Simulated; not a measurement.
# W6Al12P8As4, r2SCAN: a self-consistent calculation at fixed positions

Program: an electronic-structure code (development build), plane waves with its own PAW datasets. The cell is a stack of two films. It was generated, and needn't be a real material.

## Input

Lengths are in Å, energies in eV and positions fractional. Keys for the starting density, mixing and convergence are left out.

```yaml
crystal:
  lattice:
    - [6.255277, -0.008082, -0.034547]
    - [0.006877, -5.324705, -0.013314]
    - [-0.078027, 0.035339, 14.34643]
  atoms:
    - { symbol: W, position: [0.986175, 0.116214, 0.109351] }
    - { symbol: W, position: [0.95574, 0.609313, 0.400269] }
    - { symbol: W, position: [0.639808, 0.87169, 0.250638] }
    - { symbol: W, position: [0.621638, 0.361828, 0.537407] }
    - { symbol: W, position: [0.304324, 0.623487, 0.109909] }
    - { symbol: W, position: [0.314288, 0.114845, 0.390181] }
    - { symbol: Al, position: [0.954447, 0.582984, 0.202372] }
    - { symbol: Al, position: [0.934027, 0.113692, 0.48767] }
    - { symbol: Al, position: [0.660421, 0.364941, 0.16791] }
    - { symbol: Al, position: [0.626409, 0.862918, 0.43291] }
    - { symbol: Al, position: [0.314104, 0.140876, 0.204842] }
    - { symbol: Al, position: [0.304159, 0.620781, 0.496121] }
    - { symbol: Al, position: [0.963954, 0.629465, 0.025085] }
    - { symbol: Al, position: [0.942616, 0.123317, 0.302292] }
    - { symbol: Al, position: [0.61873, 0.893344, 0.066869] }
    - { symbol: Al, position: [0.626625, 0.332592, 0.341428] }
    - { symbol: Al, position: [0.281334, 0.080501, 0.026333] }
    - { symbol: Al, position: [0.281534, 0.605791, 0.291705] }
    - { symbol: P, position: [0.025828, 0.056527, 0.837316] }
    - { symbol: P, position: [0.49014, 0.25965, 0.708418] }
    - { symbol: P, position: [0.252465, 0.77227, 0.62084] }
    - { symbol: P, position: [0.748986, 0.56399, 0.927672] }
    - { symbol: P, position: [0.252592, 0.297436, 0.923286] }
    - { symbol: P, position: [0.719338, 0.071241, 0.626441] }
    - { symbol: P, position: [0.995753, 0.598071, 0.710827] }
    - { symbol: P, position: [0.514978, 0.780561, 0.82696] }
    - { symbol: As, position: [0.630858, 0.668068, 0.658482] }
    - { symbol: As, position: [0.096317, 0.70006, 0.883091] }
    - { symbol: As, position: [0.619813, 0.209706, 0.890551] }
    - { symbol: As, position: [0.140761, 0.160607, 0.667435] }
kpoints:
  mp_grid: { grid: [3, 4, 2], shift: [0.0, 0.5, 0.5] }
magnetization:
  spin_polarized: false
scf:
  occupations: { method: fermi_dirac }
  lower_state_search: "off"
hamiltonian:
  pseudopotentials: { kind: paw }
  xc: r2scan
basis:
  ecutwfc: 500
```

## Result

- Free energy: -94377.8338 eV per cell, -3145.9278 eV per atom (its zero depends on the PAW datasets)
- Energy extrapolated to zero smearing: -94377.5803 eV per cell
- Valence electrons: 220
- k-points at the start of the run: 12
- Spin: not polarised

Electrons near each atom are the smooth valence density's integral over a sphere (radii in Å: W 1.40, Al 1.40, P 1.39, As 1.40). The spheres may overlap, only waves up to 11 Å⁻¹ are summed, and the values aren't ionic charges.

| Atom | Electrons |
|---|---|
| W 1 | 12.67 |
| W 2 | 12.40 |
| W 3 | 12.60 |
| W 4 | 12.98 |
| W 5 | 12.53 |
| W 6 | 12.49 |
| Al 7 | 2.73 |
| Al 8 | 2.44 |
| Al 9 | 2.60 |
| Al 10 | 2.68 |
| Al 11 | 2.66 |
| Al 12 | 2.86 |
| Al 13 | 3.18 |
| Al 14 | 2.64 |
| Al 15 | 2.48 |
| Al 16 | 2.75 |
| Al 17 | 3.39 |
| Al 18 | 2.48 |
| P 19 | 4.86 |
| P 20 | 4.88 |
| P 21 | 5.01 |
| P 22 | 5.22 |
| P 23 | 5.08 |
| P 24 | 5.55 |
| P 25 | 4.55 |
| P 26 | 4.38 |
| As 27 | 14.58 |
| As 28 | 14.71 |
| As 29 | 14.32 |
| As 30 | 14.25 |

Long-wave Fourier components of the smooth valence density, as its integral over the cell times exp(-iG·r), in electrons:

| h k l | d, Å | Re | Im |
|---|---|---|---|
| 0 0 1 | 14.346 | -3.00 | 9.40 |
| 0 0 2 | 7.173 | -3.22 | -2.47 |
| 1 0 0 | 6.255 | -1.89 | 0.83 |
| 1 0 -1 | 5.757 | 13.8 | -6.60 |
| 1 0 1 | 5.711 | 8.44 | -11.6 |
| 0 1 0 | 5.325 | 1.06 | -0.18 |
| 0 1 -1 | 5.000 | -2.44 | 13.1 |
| 0 1 1 | 4.984 | 10.4 | -1.98 |
| 0 0 3 | 4.782 | 4.97 | 7.34 |
| 1 0 -2 | 4.740 | 2.92 | -7.01 |
| 1 0 2 | 4.689 | 2.09 | 2.94 |
| 0 1 -2 | 4.285 | -12.4 | -11.8 |
| 0 1 2 | 4.265 | -13.8 | -11.0 |
| 1 1 0 | 4.060 | -0.35 | 0.31 |

This state isn't known to be the ground state.
